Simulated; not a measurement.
# In4O6, r2SCAN: a self-consistent calculation at fixed positions

Program: an electronic-structure code (development build), plane waves with its own PAW datasets. The cell is strained, with displaced atoms. It was generated, and needn't be a real material.

## Input

Lengths are in Å, energies in eV and positions fractional. Keys for the starting density, mixing and convergence are left out.

```yaml
crystal:
  lattice:
    - [2.711787, 4.628878, -0.059879]
    - [-2.858572, 4.713625, -0.022421]
    - [0.01591, -3.156052, 4.909273]
  atoms:
    - { symbol: In, position: [0.377466, 0.372724, 0.113556] }
    - { symbol: In, position: [0.138551, 0.141672, 0.42641] }
    - { symbol: In, position: [0.62021, 0.607911, 0.896477] }
    - { symbol: In, position: [0.843905, 0.900198, 0.580198] }
    - { symbol: O, position: [0.56158, 0.908615, 0.784581] }
    - { symbol: O, position: [0.26644, 0.530444, 0.817881] }
    - { symbol: O, position: [0.973277, 0.210097, 0.773901] }
    - { symbol: O, position: [0.461477, 0.068712, 0.282981] }
    - { symbol: O, position: [0.788982, 0.394856, 0.255922] }
    - { symbol: O, position: [0.05222, 0.731643, 0.208302] }
kpoints:
  mp_grid: { grid: [4, 4, 4], shift: [0.5, 0.0, 0.5] }
magnetization:
  spin_polarized: false
scf:
  occupations: { method: fermi_dirac, width: 0.0124 }
  lower_state_search: "off"
hamiltonian:
  pseudopotentials: { kind: paw }
  xc: r2scan
total_charge: -1
basis:
  ecutwfc: 500
```

## Result

- Free energy: -25845.2555 eV per cell, -2584.5256 eV per atom (its zero depends on the PAW datasets)
- Energy extrapolated to zero smearing: -25845.2554 eV per cell
- Valence electrons: 89
- k-points at the start of the run: 32
- Spin: not polarised

Electrons near each atom are the smooth valence density's integral over a sphere (radii in Å: In 1.40, O 0.95). The spheres may overlap, only waves up to 11 Å⁻¹ are summed, and the values aren't ionic charges.

| Atom | Electrons |
|---|---|
| In 1 | 12.06 |
| In 2 | 11.91 |
| In 3 | 11.99 |
| In 4 | 11.97 |
| O 5 | 5.76 |
| O 6 | 5.82 |
| O 7 | 5.86 |
| O 8 | 5.79 |
| O 9 | 5.85 |
| O 10 | 5.76 |

Long-wave Fourier components of the smooth valence density, as its integral over the cell times exp(-iG·r), in electrons:

| h k l | d, Å | Re | Im |
|---|---|---|---|
| 0 0 1 | 4.881 | 2.18 | -0.48 |
| 0 1 0 | 4.607 | 0.26 | -4.19 |
| 1 1 -1 | 4.471 | -1.38 | 0.55 |
| 1 0 0 | 4.464 | -1.40 | 0.33 |
| 0 1 -1 | 4.037 | -11.6 | 1.57 |
| 1 0 -1 | 4.004 | -7.64 | -1.04 |
| 1 1 0 | 3.905 | -4.19 | 0.83 |
| 0 1 1 | 2.926 | -29.5 | 4.39 |
| 1 1 -2 | 2.906 | -24.5 | 2.38 |
| 1 0 1 | 2.864 | -22.4 | -2.78 |
| 1 -1 0 | 2.784 | 16.6 | 4.64 |
| 1 2 -1 | 2.754 | 10.7 | -6.54 |
| 2 1 -1 | 2.682 | 19.1 | 1.39 |
| 1 0 -2 | 2.512 | 0.32 | 2.89 |

This state isn't known to be the ground state.
